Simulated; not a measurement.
# Ho2Ir4, PBE: a self-consistent calculation at fixed positions

Program: an electronic-structure code (development build), plane waves with its own PAW datasets. The cell matches entry 1537873 of the Crystallography Open Database, at 1.044 times its volume per atom.

## Input

Lengths are in Å, energies in eV and positions fractional. Keys for the starting density, mixing and convergence are left out.

```yaml
crystal:
  lattice:
    - [0.0, 3.799073, 3.799073]
    - [3.799073, 0.0, 3.799073]
    - [3.799073, 3.799073, 0.0]
  atoms:
    - { symbol: Ho, position: [0.0, 0.0, 0.0] }
    - { symbol: Ho, position: [0.25, 0.25, 0.25] }
    - { symbol: Ir, position: [0.625, 0.625, 0.625] }
    - { symbol: Ir, position: [0.125, 0.625, 0.625] }
    - { symbol: Ir, position: [0.625, 0.625, 0.125] }
    - { symbol: Ir, position: [0.625, 0.125, 0.625] }
kpoints:
  mp_grid: { grid: [4, 4, 4], shift: [0.0, 0.0, 0.0] }
magnetization:
  spin_polarized: false
scf:
  occupations: { method: fermi_dirac }
  lower_state_search: "off"
hamiltonian:
  pseudopotentials: { kind: paw }
  xc: pbe
basis:
  ecutwfc: 420
```

## Result

- Free energy: -70379.3989 eV per cell, -11729.8998 eV per atom (its zero depends on the PAW datasets)
- Energy extrapolated to zero smearing: -70378.6892 eV per cell
- Valence electrons: 110
- k-points at the start of the run: 8
- Spin: not polarised

Electrons near each atom are the smooth valence density's integral over a sphere (radii in Å: Ho 1.40, Ir 1.40). The spheres may overlap, only waves up to 11 Å⁻¹ are summed, and the values aren't ionic charges.

| Atom | Electrons |
|---|---|
| Ho 1 | 19.01 |
| Ho 2 | 19.01 |
| Ir 3 | 16.07 |
| Ir 4 | 16.07 |
| Ir 5 | 16.07 |
| Ir 6 | 16.07 |

Long-wave Fourier components of the smooth valence density, as its integral over the cell times exp(-iG·r), in electrons:

| h k l | d, Å | Re | Im |
|---|---|---|---|
| 0 1 0 | 4.387 | -1.84 | 1.84 |
| 1 0 0 | 4.387 | -1.84 | 1.84 |
| 0 0 1 | 4.387 | -1.84 | 1.84 |
| 1 1 1 | 4.387 | -1.84 | -1.84 |
| 1 -1 0 | 2.686 | 24.8 | 0.00 |
| 1 2 1 | 2.686 | 24.8 | 0.00 |
| 2 1 1 | 2.686 | 24.8 | 0.00 |
| 0 1 -1 | 2.686 | 24.8 | 0.00 |
| 1 0 -1 | 2.686 | 24.8 | 0.00 |
| 1 1 2 | 2.686 | 24.8 | 0.00 |
| 0 2 1 | 2.291 | 21.0 | 21.0 |
| 2 0 1 | 2.291 | 21.0 | 21.0 |
| 2 2 1 | 2.291 | 21.0 | -21.0 |
| 1 1 -1 | 2.291 | 21.0 | -21.0 |

This state isn't known to be the ground state.
